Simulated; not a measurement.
# Sc2Au2Si2, r2SCAN with spin-orbit coupling: a self-consistent calculation at fixed positions

Program: an electronic-structure code (development build), plane waves with its own PAW datasets. The cell is strained, with displaced atoms. It was generated, and needn't be a real material.

## Input

Lengths are in Å, energies in eV and positions fractional. Keys for the starting density, mixing and convergence are left out.

```yaml
crystal:
  lattice:
    - [4.205565, 0.018171, -0.035069]
    - [-2.087046, 3.460744, 0.011744]
    - [-0.056641, -0.010799, 7.036356]
  atoms:
    - { symbol: Sc, position: [0.962531, 0.044824, 0.485599] }
    - { symbol: Au, position: [0.650547, 0.304862, 0.244817] }
    - { symbol: Au, position: [0.670986, 0.379131, 0.801526] }
    - { symbol: Sc, position: [0.985079, 0.003163, 0.965294] }
    - { symbol: Si, position: [0.315812, 0.657654, 0.280592] }
    - { symbol: Si, position: [0.355477, 0.613185, 0.686986] }
kpoints:
  mp_grid: { grid: [5, 5, 3], shift: [0.5, 0.5, 0.0] }
magnetization:
  noncollinear: true
  spin_orbit: true
scf:
  occupations: { method: fermi_dirac }
hamiltonian:
  pseudopotentials: { kind: paw_fr }
  xc: r2scan
basis:
  ecutwfc: 500
```

## Result

- Free energy: -31837.4484 eV per cell, -5306.2414 eV per atom (its zero depends on the PAW datasets)
- Energy extrapolated to zero smearing: -31837.4260 eV per cell
- Valence electrons: 68
- k-points at the start of the run: 38
- Spin: spinor wavefunctions, with every site's spin moment under 0.01 μB

Electrons near each atom are the smooth valence density's integral over a sphere (radii in Å: Sc 1.40, Au 1.40, Si 1.40). The spheres may overlap, only waves up to 11 Å⁻¹ are summed, and the values aren't ionic charges.

| Atom | Electrons |
|---|---|
| Sc 1 | 9.79 |
| Au 2 | 18.31 |
| Au 3 | 18.37 |
| Sc 4 | 9.68 |
| Si 5 | 3.87 |
| Si 6 | 3.97 |

Long-wave Fourier components of the smooth valence density, as the integral over the cell of the density times exp(-iG·r), in electrons:

| h k l | d, Å | Re | Im |
|---|---|---|---|
| 0 0 1 | 7.036 | 3.99 | 0.16 |
| 1 0 0 | 3.610 | -1.73 | 22.3 |
| 1 -1 0 | 3.582 | 1.45 | -16.5 |
| 0 0 2 | 3.518 | -12.8 | 11.0 |
| 0 1 0 | 3.470 | -2.17 | -21.3 |
| 1 0 -1 | 3.233 | -1.21 | 1.26 |
| 1 -1 -1 | 3.208 | -1.56 | -13.1 |
| 1 0 1 | 3.192 | -2.18 | 5.76 |
| 1 -1 1 | 3.176 | 0.72 | -1.94 |
| 0 1 -1 | 3.116 | 1.09 | 1.81 |
| 0 1 1 | 3.108 | -5.70 | -5.41 |
| 1 0 -2 | 2.539 | 25.2 | -13.3 |
| 1 -1 -2 | 2.526 | 12.5 | 16.1 |
| 1 0 2 | 2.500 | 14.4 | -11.2 |

This state isn't known to be the ground state.
